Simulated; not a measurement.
# AmSb, PBE: a self-consistent calculation at fixed positions

Program: an electronic-structure code (development build), plane waves with its own PAW datasets. The cell matches entry 1008975 of the Crystallography Open Database, at 1.023 times its volume per atom.

## Input

Lengths are in Å, energies in eV and positions fractional. Keys for the starting density, mixing and convergence are left out.

```yaml
crystal:
  lattice:
    - [0.0, 3.143821, 3.143821]
    - [3.143821, 0.0, 3.143821]
    - [3.143821, 3.143821, 0.0]
  atoms:
    - { symbol: Am, position: [0.0, 0.0, 0.0] }
    - { symbol: Sb, position: [0.5, 0.5, 0.5] }
kpoints:
  mp_grid: { grid: [5, 5, 5], shift: [0.0, 0.0, 0.0] }
magnetization:
  spin_polarized: false
scf:
  occupations: { method: fermi_dirac }
  lower_state_search: "off"
hamiltonian:
  pseudopotentials: { kind: paw }
  xc: pbe
basis:
  ecutwfc: 420
```

## Result

- Free energy: -22097.1571 eV per cell, -11048.5785 eV per atom (its zero depends on the PAW datasets)
- Energy extrapolated to zero smearing: -22096.7904 eV per cell
- Valence electrons: 32
- k-points at the start of the run: 10
- Spin: not polarised

Electrons near each atom are the smooth valence density's integral over a sphere (radii in Å: Am 1.40, Sb 1.40). The spheres may overlap, only waves up to 11 Å⁻¹ are summed, and the values aren't ionic charges.

| Atom | Electrons |
|---|---|
| Am 1 | 14.30 |
| Sb 2 | 13.26 |

Long-wave Fourier components of the smooth valence density, as the integral over the cell of the density times exp(-iG·r), in electrons:

| h k l | d, Å | Re | Im |
|---|---|---|---|
| 0 0 1 | 3.630 | 0.03 | 0.00 |
| 0 1 0 | 3.630 | 0.03 | 0.00 |
| 1 0 0 | 3.630 | 0.03 | 0.00 |
| 1 1 1 | 3.630 | 0.03 | 0.00 |
| 0 1 1 | 3.144 | 18.2 | 0.00 |
| 1 0 1 | 3.144 | 18.2 | 0.00 |
| 1 1 0 | 3.144 | 18.2 | 0.00 |
| 0 1 -1 | 2.223 | 12.3 | 0.00 |
| 1 0 -1 | 2.223 | 12.3 | 0.00 |
| 1 1 2 | 2.223 | 12.3 | 0.00 |
| 1 2 1 | 2.223 | 12.3 | 0.00 |
| 1 -1 0 | 2.223 | 12.3 | 0.00 |
| 2 1 1 | 2.223 | 12.3 | 0.00 |
| 0 1 2 | 1.896 | -1.26 | 0.00 |

This state isn't known to be the ground state.
